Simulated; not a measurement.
# FO2H, r2SCAN: a self-consistent calculation at fixed positions

Program: an electronic-structure code (development build), plane waves with its own PAW datasets. The cell is a crystal's, with a point defect. It was generated, and needn't be a real material.

## Input

Lengths are in Å, energies in eV and positions fractional. Keys for the starting density, mixing and convergence are left out.

```yaml
crystal:
  lattice:
    - [3.019527, 0.014951, 0.028914]
    - [-1.496815, 2.610733, -0.005829]
    - [0.034891, -1.730472, 4.492398]
  atoms:
    - { symbol: F, position: [0.993697, 0.001949, 0.004095] }
    - { symbol: O, position: [0.603671, 0.202786, 0.799747] }
    - { symbol: O, position: [0.400646, 0.817686, 0.231943] }
    - { symbol: H, position: [0.479199, 0.969102, 0.458629] }
kpoints:
  mp_grid: { grid: [7, 7, 4], shift: [0.5, 0.5, 0.5] }
magnetization:
  spin_polarized: false
scf:
  occupations: { method: fermi_dirac }
  lower_state_search: "off"
hamiltonian:
  pseudopotentials: { kind: paw }
  xc: r2scan
basis:
  ecutwfc: 500
```

## Result

- Free energy: -1949.4763 eV per cell, -487.3691 eV per atom (its zero depends on the PAW datasets)
- Energy extrapolated to zero smearing: -1949.3975 eV per cell
- Valence electrons: 20
- k-points at the start of the run: 98
- Spin: not polarised

Electrons near each atom are the smooth valence density's integral over a sphere (radii in Å: F 0.96, O 0.95, H 0.66). The spheres may overlap, only waves up to 11 Å⁻¹ are summed, and the values aren't ionic charges.

| Atom | Electrons |
|---|---|
| F 1 | 6.38 |
| O 2 | 5.20 |
| O 3 | 5.49 |
| H 4 | 0.96 |

Long-wave Fourier components of the smooth valence density, as its integral over the cell times exp(-iG·r), in electrons:

| h k l | d, Å | Re | Im |
|---|---|---|---|
| 0 0 1 | 4.497 | 7.62 | -0.63 |
| 1 0 0 | 2.588 | -1.83 | 0.17 |
| 0 1 -1 | 2.567 | -2.09 | -0.10 |
| 1 -1 0 | 2.551 | -2.08 | -0.02 |
| 0 1 0 | 2.446 | 7.62 | -0.08 |
| 1 -1 1 | 2.441 | 7.59 | 0.13 |
| 1 0 -1 | 2.431 | 7.99 | 0.42 |
| 0 0 2 | 2.249 | -1.32 | 1.11 |
| 1 0 1 | 2.093 | -0.24 | 0.77 |
| 0 1 -2 | 2.062 | 0.07 | -0.59 |
| 1 -1 -1 | 2.048 | 0.09 | -0.49 |
| 1 -1 2 | 1.887 | 8.54 | -0.92 |
| 0 1 1 | 1.885 | 8.50 | -1.14 |
| 1 0 -2 | 1.864 | 8.24 | 1.40 |

This state isn't known to be the ground state.
